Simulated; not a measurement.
# MoNi4, PBE: a self-consistent calculation at fixed positions

Program: an electronic-structure code (development build), plane waves with its own PAW datasets. The cell is strained, with displaced atoms. It was generated, and needn't be a real material.

## Input

Lengths are in Å, energies in eV and positions fractional. Keys for the starting density, mixing and convergence are left out.

```yaml
crystal:
  lattice:
    - [-0.028237, 0.013212, 3.41489]
    - [2.750574, -2.754451, 1.674184]
    - [2.774846, 2.750485, -1.719503]
  atoms:
    - { symbol: Mo, position: [0.010441, 0.993953, 0.991666] }
    - { symbol: Ni, position: [0.396158, 0.801568, 0.590423] }
    - { symbol: Ni, position: [0.200036, 0.388978, 0.799824] }
    - { symbol: Ni, position: [0.594203, 0.20961, 0.399434] }
    - { symbol: Ni, position: [0.790665, 0.603528, 0.196153] }
kpoints:
  mp_grid: { grid: [6, 5, 5], shift: [0.0, 0.5, 0.5] }
magnetization:
  spin_polarized: false
scf:
  occupations: { method: fermi_dirac }
  lower_state_search: "off"
hamiltonian:
  pseudopotentials: { kind: paw }
  xc: pbe
basis:
  ecutwfc: 420
```

## Result

- Free energy: -28314.7463 eV per cell, -5662.9493 eV per atom (its zero depends on the PAW datasets)
- Energy extrapolated to zero smearing: -28314.6734 eV per cell
- Valence electrons: 86
- k-points at the start of the run: 76
- Spin: not polarised

Electrons near each atom are the smooth valence density's integral over a sphere (radii in Å: Mo 1.40, Ni 1.38). The spheres may overlap, only waves up to 11 Å⁻¹ are summed, and the values aren't ionic charges.

| Atom | Electrons |
|---|---|
| Mo 1 | 13.33 |
| Ni 2 | 18.52 |
| Ni 3 | 18.52 |
| Ni 4 | 18.50 |
| Ni 5 | 18.49 |

Long-wave Fourier components of the smooth valence density, as the integral over the cell of the density times exp(-iG·r), in electrons:

| h k l | d, Å | Re | Im |
|---|---|---|---|
| 0 1 0 | 3.907 | -5.34 | -0.49 |
| 0 0 1 | 3.902 | -5.61 | -0.17 |
| 1 0 -1 | 2.926 | -5.42 | -1.27 |
| 1 0 0 | 2.914 | -6.84 | -0.93 |
| 1 1 -1 | 2.894 | -6.57 | 0.50 |
| 1 1 0 | 2.883 | -5.73 | -1.40 |
| 0 1 1 | 2.762 | -4.40 | 1.03 |
| 0 1 -1 | 2.759 | -7.00 | -0.88 |
| 1 -1 -1 | 2.020 | 46.3 | -0.12 |
| 1 -1 0 | 2.015 | -4.23 | -1.50 |
| 1 0 -2 | 2.011 | -7.38 | -0.99 |
| 1 1 -2 | 2.000 | 45.9 | -1.42 |
| 1 0 1 | 1.999 | 45.9 | 2.11 |
| 1 1 1 | 1.990 | -6.97 | -0.85 |

This state isn't known to be the ground state. Spin polarisation was switched off, and a magnetic state may lie much lower.
